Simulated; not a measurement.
# Mg3F12K4, r2SCAN: a self-consistent calculation at fixed positions

Program: an electronic-structure code (development build), plane waves with its own PAW datasets. The cell is a crystal's, with a point defect. It was generated, and needn't be a real material.

## Input

Lengths are in Å, energies in eV and positions fractional. Keys for the starting density, mixing and convergence are left out.

```yaml
crystal:
  lattice:
    - [3.95771634, 3.95771634, 0.0]
    - [-3.95771634, 3.95771634, 0.0]
    - [0.0, 0.0, 7.91543267]
  atoms:
    - { symbol: Mg, position: [0.0, 0.0, 0.5] }
    - { symbol: Mg, position: [0.5, 0.5, 0.0] }
    - { symbol: Mg, position: [0.5, 0.5, 0.5] }
    - { symbol: F, position: [0.25, 0.75, 0.0], spin: 0.1667 }
    - { symbol: F, position: [0.25, 0.75, 0.5] }
    - { symbol: F, position: [0.75, 0.25, 0.0], spin: 0.1667 }
    - { symbol: F, position: [0.75, 0.25, 0.5] }
    - { symbol: F, position: [0.25, 0.25, 0.0], spin: 0.1667 }
    - { symbol: F, position: [0.25, 0.25, 0.5] }
    - { symbol: F, position: [0.75, 0.75, 0.0], spin: 0.1667 }
    - { symbol: F, position: [0.75, 0.75, 0.5] }
    - { symbol: F, position: [0.0, 0.0, 0.25], spin: 0.1667 }
    - { symbol: F, position: [0.0, 0.0, 0.75], spin: 0.1667 }
    - { symbol: F, position: [0.5, 0.5, 0.25] }
    - { symbol: F, position: [0.5, 0.5, 0.75] }
    - { symbol: K, position: [0.5, 0.0, 0.25] }
    - { symbol: K, position: [0.5, 0.0, 0.75] }
    - { symbol: K, position: [0.0, 0.5, 0.25] }
    - { symbol: K, position: [0.0, 0.5, 0.75] }
kpoints:
  mp_grid: { grid: [3, 3, 3], shift: [0.0, 0.0, 0.0] }
magnetization:
  spin_polarized: true
scf:
  occupations: { method: fermi_dirac }
hamiltonian:
  pseudopotentials: { kind: paw }
  xc: r2scan
basis:
  ecutwfc: 500
total_charge: -1
```

## Result

- Free energy: -21686.8985 eV per cell, -1141.4157 eV per atom (its zero depends on the PAW datasets)
- Energy extrapolated to zero smearing: -21686.7863 eV per cell
- Valence electrons: 151
- k-points at the start of the run: 6
- Spin: collinear
- Total spin moment of the cell: about 0.9 μB

Electrons near each atom are the smooth valence density's integral over a sphere (radii in Å: Mg 1.40, F 0.96, K 1.40). The spheres may overlap, only waves up to 11 Å⁻¹ are summed, and the values aren't ionic charges. The spin moments are the program's own, from other spheres that don't overlap.

| Atom | Electrons | Spin moment, μB |
|---|---|---|
| Mg 1 | 10.04 | 0.00 |
| Mg 2 | 10.05 | 0.00 |
| Mg 3 | 10.01 | 0.00 |
| F 4 | 6.67 | 0.18 |
| F 5 | 6.80 | 0.00 |
| F 6 | 6.67 | 0.18 |
| F 7 | 6.80 | 0.00 |
| F 8 | 6.67 | 0.18 |
| F 9 | 6.80 | 0.00 |
| F 10 | 6.67 | 0.18 |
| F 11 | 6.80 | 0.00 |
| F 12 | 6.71 | 0.07 |
| F 13 | 6.71 | 0.07 |
| F 14 | 6.80 | 0.00 |
| F 15 | 6.80 | 0.00 |
| K 16 | 7.87 | 0.00 |
| K 17 | 7.87 | 0.00 |
| K 18 | 7.87 | 0.00 |
| K 19 | 7.87 | 0.00 |

Long-wave Fourier components of the smooth valence density, as its integral over the cell times exp(-iG·r), in electrons:

| h k l | d, Å | Re | Im |
|---|---|---|---|
| 0 0 1 | 7.915 | -9.03 | 0.00 |
| 0 1 0 | 5.597 | -8.45 | 0.00 |
| 1 0 0 | 5.597 | -8.45 | 0.00 |
| 0 1 1 | 4.570 | -8.15 | 0.00 |
| 0 1 -1 | 4.570 | -8.15 | 0.00 |
| 1 0 1 | 4.570 | -8.15 | 0.00 |
| 1 0 -1 | 4.570 | -8.15 | 0.00 |
| 1 1 0 | 3.958 | 23.6 | 0.00 |
| 1 -1 0 | 3.958 | 23.6 | 0.00 |
| 0 0 2 | 3.958 | 23.4 | 0.00 |
| 1 1 1 | 3.540 | -7.46 | 0.00 |
| 1 1 -1 | 3.540 | -7.46 | 0.00 |
| 1 -1 1 | 3.540 | -7.46 | 0.00 |
| 1 -1 -1 | 3.540 | -7.46 | 0.00 |

This state isn't known to be the ground state.
